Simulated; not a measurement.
# LaPd2Au2, r2SCAN: a self-consistent calculation at fixed positions

Program: an electronic-structure code (development build), plane waves with its own PAW datasets. The cell is a known structure type with other elements put in, at an estimated volume. It was generated, and needn't be a real material.

## Input

Lengths are in Å, energies in eV and positions fractional. Keys for the starting density, mixing and convergence are left out.

```yaml
crystal:
  lattice:
    - [0.0, 4.318967, 0.0]
    - [4.318967, 0.0, 0.0]
    - [2.159484, 2.159484, -5.113906]
  atoms:
    - { symbol: La, position: [0.0, 0.0, 0.0] }
    - { symbol: Pd, position: [0.39, 0.39, 0.22] }
    - { symbol: Pd, position: [0.61, 0.61, 0.78] }
    - { symbol: Au, position: [0.75, 0.25, 0.5] }
    - { symbol: Au, position: [0.25, 0.75, 0.5] }
kpoints:
  mp_grid: { grid: [5, 5, 4], shift: [0.5, 0.5, 0.5] }
magnetization:
  spin_polarized: false
scf:
  occupations: { method: methfessel_paxton, width: 0.1136 }
  lower_state_search: "off"
hamiltonian:
  pseudopotentials: { kind: paw }
  xc: r2scan
basis:
  ecutwfc: 500
```

## Result

- Free energy: -46564.8450 eV per cell, -9312.9690 eV per atom (its zero depends on the PAW datasets)
- Energy extrapolated to zero smearing: -46564.8456 eV per cell
- Valence electrons: 85
- k-points at the start of the run: 30
- Spin: not polarised

Electrons near each atom are the smooth valence density's integral over a sphere (radii in Å: La 1.40, Pd 1.40, Au 1.40). The spheres may overlap, only waves up to 11 Å⁻¹ are summed, and the values aren't ionic charges.

| Atom | Electrons |
|---|---|
| La 1 | 8.13 |
| Pd 2 | 17.78 |
| Pd 3 | 17.78 |
| Au 4 | 18.09 |
| Au 5 | 18.09 |

Long-wave Fourier components of the smooth valence density, as its integral over the cell times exp(-iG·r), in electrons:

| h k l | d, Å | Re | Im |
|---|---|---|---|
| 0 0 1 | 5.114 | -18.7 | 0.00 |
| 0 1 0 | 3.979 | -15.7 | 0.00 |
| 0 1 1 | 3.979 | -15.7 | 0.00 |
| 1 0 0 | 3.979 | -15.7 | 0.00 |
| 1 0 1 | 3.979 | -15.7 | 0.00 |
| 1 1 1 | 3.054 | 3.85 | 0.00 |
| 1 -1 0 | 3.054 | 3.87 | 0.00 |
| 0 1 2 | 2.676 | 13.3 | 0.00 |
| 0 1 -1 | 2.676 | 13.3 | 0.00 |
| 1 0 2 | 2.676 | 13.3 | 0.00 |
| 1 0 -1 | 2.676 | 13.3 | 0.00 |
| 1 1 2 | 2.622 | 27.5 | 0.00 |
| 1 -1 1 | 2.622 | 27.5 | 0.00 |
| 1 -1 -1 | 2.622 | 27.5 | 0.00 |

This state isn't known to be the ground state.
